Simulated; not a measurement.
# Hf2As4, r2SCAN: a self-consistent calculation at fixed positions

Program: an electronic-structure code (development build), plane waves with its own PAW datasets. The cell is a known structure type with other elements put in, at an estimated volume. It was generated, and needn't be a real material.

## Input

Lengths are in Å, energies in eV and positions fractional. Keys for the starting density, mixing and convergence are left out.

```yaml
crystal:
  lattice:
    - [3.841275, 0.0, 0.0]
    - [0.0, 3.841275, 0.0]
    - [0.0, 0.0, 7.953297]
  atoms:
    - { symbol: Hf, position: [0.0, 0.5, 0.281] }
    - { symbol: Hf, position: [0.5, 0.0, 0.719] }
    - { symbol: As, position: [0.0, 0.0, 0.0] }
    - { symbol: As, position: [0.5, 0.5, 0.0] }
    - { symbol: As, position: [0.0, 0.5, 0.639] }
    - { symbol: As, position: [0.5, 0.0, 0.361] }
kpoints:
  mp_grid: { grid: [5, 5, 3], shift: [0.0, 0.0, 0.0] }
magnetization:
  spin_polarized: false
scf:
  occupations: { method: fermi_dirac }
  lower_state_search: "off"
hamiltonian:
  pseudopotentials: { kind: paw }
  xc: r2scan
basis:
  ecutwfc: 500
```

## Result

- Free energy: -50929.0989 eV per cell, -8488.1832 eV per atom (its zero depends on the PAW datasets)
- Energy extrapolated to zero smearing: -50929.0766 eV per cell
- Valence electrons: 112
- k-points at the start of the run: 12
- Spin: not polarised

Electrons near each atom are the smooth valence density's integral over a sphere (radii in Å: Hf 1.40, As 1.40). The spheres may overlap, only waves up to 11 Å⁻¹ are summed, and the values aren't ionic charges.

| Atom | Electrons |
|---|---|
| Hf 1 | 23.86 |
| Hf 2 | 23.86 |
| As 3 | 14.16 |
| As 4 | 14.16 |
| As 5 | 14.25 |
| As 6 | 14.25 |

Long-wave Fourier components of the smooth valence density, as the integral over the cell of the density times exp(-iG·r), in electrons:

| h k l | d, Å | Re | Im |
|---|---|---|---|
| 0 0 1 | 7.953 | 0.58 | 0.00 |
| 0 0 2 | 3.977 | -18.0 | 0.00 |
| 0 1 1 | 3.459 | 0.00 | 20.1 |
| 0 1 -1 | 3.459 | 0.00 | -20.1 |
| 1 0 1 | 3.459 | 0.00 | -20.1 |
| 1 0 -1 | 3.459 | 0.00 | 20.1 |
| 0 1 2 | 2.763 | 0.00 | 6.41 |
| 0 1 -2 | 2.763 | 0.00 | -6.41 |
| 1 0 2 | 2.763 | 0.00 | -6.41 |
| 1 0 -2 | 2.763 | 0.00 | 6.41 |
| 1 1 0 | 2.716 | -32.3 | 0.00 |
| 1 -1 0 | 2.716 | -32.3 | 0.00 |
| 0 0 3 | 2.651 | 51.8 | 0.00 |
| 1 1 1 | 2.570 | 35.6 | 0.00 |

This state isn't known to be the ground state.
